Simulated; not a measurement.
# CH4, PBE: a self-consistent calculation at fixed positions

Program: an electronic-structure code (development build), plane waves with its own PAW datasets. The system is an isolated atom, molecule or cluster in a periodic box.

## Input

Lengths are in Å, energies in eV and positions fractional. Keys for the starting density, mixing and convergence are left out.

```yaml
crystal:
  lattice:
    - [11.968549, 0.0, 0.0]
    - [0.0, 11.796627, 0.0]
    - [0.0, 0.0, 11.728743]
  atoms:
    - { symbol: C, position: [0.494845309, 0.525256053, 0.465692881] }
    - { symbol: H, position: [0.572208305, 0.558989773, 0.441892796] }
    - { symbol: H, position: [0.485897549, 0.434026269, 0.442082116] }
    - { symbol: H, position: [0.48905509, 0.526703746, 0.563461659] }
    - { symbol: H, position: [0.427791695, 0.565973731, 0.436538341] }
kpoints:
  mp_grid: { grid: [1, 1, 1], shift: [0.0, 0.0, 0.0] }
magnetization:
  spin_polarized: false
scf:
  occupations: { method: fermi_dirac }
  lower_state_search: "off"
hamiltonian:
  pseudopotentials: { kind: paw }
  xc: pbe
basis:
  ecutwfc: 420
```

## Result

- Free energy: -315.4005 eV per cell, -63.0801 eV per atom (its zero depends on the PAW datasets)
- Energy extrapolated to zero smearing: -315.4005 eV per cell
- Valence electrons: 8
- k-points at the start of the run: 1
- Spin: not polarised

Electrons near each atom are the smooth valence density's integral over a sphere (radii in Å: C 1.06, H 0.66). The spheres may overlap, only waves up to 11 Å⁻¹ are summed, and the values aren't ionic charges.

| Atom | Electrons |
|---|---|
| C 1 | 4.67 |
| H 2 | 0.93 |
| H 3 | 0.84 |
| H 4 | 0.81 |
| H 5 | 1.00 |

Long-wave Fourier components of the smooth valence density, as its integral over the cell times exp(-iG·r), in electrons:

| h k l | d, Å | Re | Im |
|---|---|---|---|
| 1 0 0 | 11.969 | -7.56 | -0.27 |
| 0 1 0 | 11.797 | -7.46 | 1.12 |
| 0 0 1 | 11.729 | -7.38 | -1.52 |
| 1 1 0 | 8.402 | 7.08 | -0.77 |
| 1 -1 0 | 8.402 | 7.05 | 1.28 |
| 1 0 1 | 8.377 | 6.94 | 1.65 |
| 1 0 -1 | 8.377 | 7.03 | -1.16 |
| 0 1 1 | 8.317 | 7.09 | 0.35 |
| 0 1 -1 | 8.317 | 6.70 | -2.42 |
| 1 1 1 | 6.830 | -6.68 | -0.57 |
| 1 1 -1 | 6.830 | -6.41 | 2.01 |
| 1 -1 1 | 6.830 | -6.31 | -2.46 |
| 1 -1 -1 | 6.830 | -6.72 | 0.11 |
| 2 0 0 | 5.984 | 6.40 | 0.50 |

This state isn't known to be the ground state.
